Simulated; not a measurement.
# OsO2K2Cl4, r2SCAN: a self-consistent calculation at fixed positions

Program: an electronic-structure code (development build), plane waves with its own PAW datasets. The cell is a slab in vacuum. It was generated, and needn't be a real material.

## Input

Lengths are in Å, energies in eV and positions fractional. Keys for the starting density, mixing and convergence are left out.

```yaml
crystal:
  lattice:
    - [6.667731, 0.0, 0.0]
    - [-3.00537, 5.848635, 0.0]
    - [0.0, 0.0, 19.85464424]
  atoms:
    - { symbol: Os, position: [0.814819, 0.193068, 0.49851227] }
    - { symbol: O, position: [0.90955, 0.07483, 0.55789961] }
    - { symbol: O, position: [0.664887, 0.308458, 0.43869018] }
    - { symbol: K, position: [0.144434, 0.843196, 0.42811142] }
    - { symbol: K, position: [0.451311, 0.541269, 0.57188858] }
    - { symbol: Cl, position: [0.967209, 0.529472, 0.55946847] }
    - { symbol: Cl, position: [0.501168, 0.07143, 0.56150121] }
    - { symbol: Cl, position: [0.676316, 0.885226, 0.43753952] }
    - { symbol: Cl, position: [0.116746, 0.333672, 0.43042297] }
kpoints:
  mp_grid: { grid: [3, 3, 1], shift: [0.0, 0.0, 0.0] }
magnetization:
  spin_polarized: false
scf:
  occupations: { method: fermi_dirac }
  lower_state_search: "off"
hamiltonian:
  pseudopotentials: { kind: paw }
  xc: r2scan
efield:
  axis: 3
  dipole_correction: true
  amplitude: 0.18
basis:
  ecutwfc: 500
```

## Result

- Free energy: -19959.9098 eV per cell, -2217.7678 eV per atom (its zero depends on the PAW datasets)
- Energy extrapolated to zero smearing: -19959.9091 eV per cell
- Valence electrons: 74
- k-points at the start of the run: 5
- Spin: not polarised

Electrons near each atom are the smooth valence density's integral over a sphere (radii in Å: Os 1.40, O 0.95, K 1.40, Cl 1.28). The spheres may overlap, only waves up to 11 Å⁻¹ are summed, and the values aren't ionic charges.

| Atom | Electrons |
|---|---|
| Os 1 | 16.04 |
| O 2 | 5.75 |
| O 3 | 5.54 |
| K 4 | 7.79 |
| K 5 | 7.78 |
| Cl 6 | 6.33 |
| Cl 7 | 6.37 |
| Cl 8 | 6.43 |
| Cl 9 | 6.36 |

Long-wave Fourier components of the smooth valence density, as its integral over the cell times exp(-iG·r), in electrons:

| h k l | d, Å | Re | Im |
|---|---|---|---|
| 0 0 1 | 19.855 | -68.2 | -0.77 |
| 0 0 2 | 9.927 | 52.5 | 1.18 |
| 0 0 3 | 6.618 | -31.1 | -1.08 |
| 1 0 0 | 5.931 | 6.26 | 14.8 |
| 0 1 0 | 5.849 | 5.57 | -15.1 |
| 1 0 1 | 5.683 | -6.89 | -17.8 |
| 1 0 -1 | 5.683 | -5.40 | -11.6 |
| 1 -1 0 | 5.651 | -14.4 | 13.1 |
| 0 1 1 | 5.610 | -5.10 | 12.0 |
| 0 1 -1 | 5.610 | -6.02 | 17.5 |
| 1 -1 1 | 5.435 | 12.3 | -11.6 |
| 1 -1 -1 | 5.435 | 15.5 | -13.5 |
| 1 0 2 | 5.091 | 6.99 | 19.5 |
| 1 0 -2 | 5.091 | 4.60 | 9.20 |

This state isn't known to be the ground state.
